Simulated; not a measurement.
# Sc2Si2O7, PBE: a self-consistent calculation at fixed positions

Program: an electronic-structure code (development build), plane waves with its own PAW datasets. The cell is strained, with displaced atoms. It was generated, and needn't be a real material.

## Input

Lengths are in Å, energies in eV and positions fractional. Keys for the starting density, mixing and convergence are left out.

```yaml
crystal:
  lattice:
    - [3.289144, 4.269114, -0.09435]
    - [3.323576, -4.29544, -0.072678]
    - [1.202926, 0.007339, -4.705712]
  atoms:
    - { symbol: Sc, position: [0.301055, 0.691052, 0.503064] }
    - { symbol: Sc, position: [0.700105, 0.316648, 0.50224] }
    - { symbol: Si, position: [0.229131, 0.224287, 0.082648] }
    - { symbol: Si, position: [0.773785, 0.758634, 0.933012] }
    - { symbol: O, position: [0.989826, 0.997331, 0.004994] }
    - { symbol: O, position: [0.421225, 0.420426, 0.738226] }
    - { symbol: O, position: [0.604426, 0.592642, 0.21736] }
    - { symbol: O, position: [0.409933, 0.078535, 0.27372] }
    - { symbol: O, position: [0.893411, 0.597228, 0.752803] }
    - { symbol: O, position: [0.59785, 0.89176, 0.731455] }
    - { symbol: O, position: [0.100312, 0.409441, 0.245456] }
kpoints:
  mp_grid: { grid: [4, 4, 4], shift: [0.0, 0.5, 0.0] }
magnetization:
  spin_polarized: false
scf:
  occupations: { method: fermi_dirac, width: 0.059 }
  lower_state_search: "off"
hamiltonian:
  pseudopotentials: { kind: paw }
  xc: pbe
total_charge: 2
basis:
  ecutwfc: 420
```

## Result

- Free energy: -9541.5293 eV per cell, -867.4118 eV per atom (its zero depends on the PAW datasets)
- Energy extrapolated to zero smearing: -9541.4612 eV per cell
- Valence electrons: 70
- k-points at the start of the run: 32
- Spin: not polarised

Electrons near each atom are the smooth valence density's integral over a sphere (radii in Å: Sc 1.40, Si 1.40, O 0.95). The spheres may overlap, only waves up to 11 Å⁻¹ are summed, and the values aren't ionic charges.

| Atom | Electrons |
|---|---|
| Sc 1 | 9.58 |
| Sc 2 | 9.59 |
| Si 3 | 6.02 |
| Si 4 | 7.96 |
| O 5 | 5.81 |
| O 6 | 5.71 |
| O 7 | 5.87 |
| O 8 | 5.67 |
| O 9 | 5.81 |
| O 10 | 5.63 |
| O 11 | 5.75 |

Long-wave Fourier components of the smooth valence density, as its integral over the cell times exp(-iG·r), in electrons:

| h k l | d, Å | Re | Im |
|---|---|---|---|
| 0 1 0 | 5.131 | -10.1 | 1.75 |
| 1 0 0 | 5.087 | -8.76 | 1.54 |
| 0 0 1 | 4.674 | -7.77 | -0.03 |
| 1 -1 0 | 4.282 | 0.18 | -0.32 |
| 0 1 1 | 3.900 | 1.70 | -0.22 |
| 1 0 1 | 3.896 | 3.28 | 0.58 |
| 1 1 0 | 3.183 | 1.02 | -1.26 |
| 1 -1 1 | 3.166 | 17.3 | 1.41 |
| 1 -1 -1 | 3.149 | 17.0 | -0.66 |
| 0 1 -1 | 3.134 | 14.5 | 1.63 |
| 1 0 -1 | 3.116 | 16.2 | 1.78 |
| 1 1 1 | 3.044 | -16.2 | 0.68 |
| 1 -2 0 | 2.614 | 6.26 | 0.01 |
| 2 -1 0 | 2.596 | 8.07 | 1.86 |

This state isn't known to be the ground state.
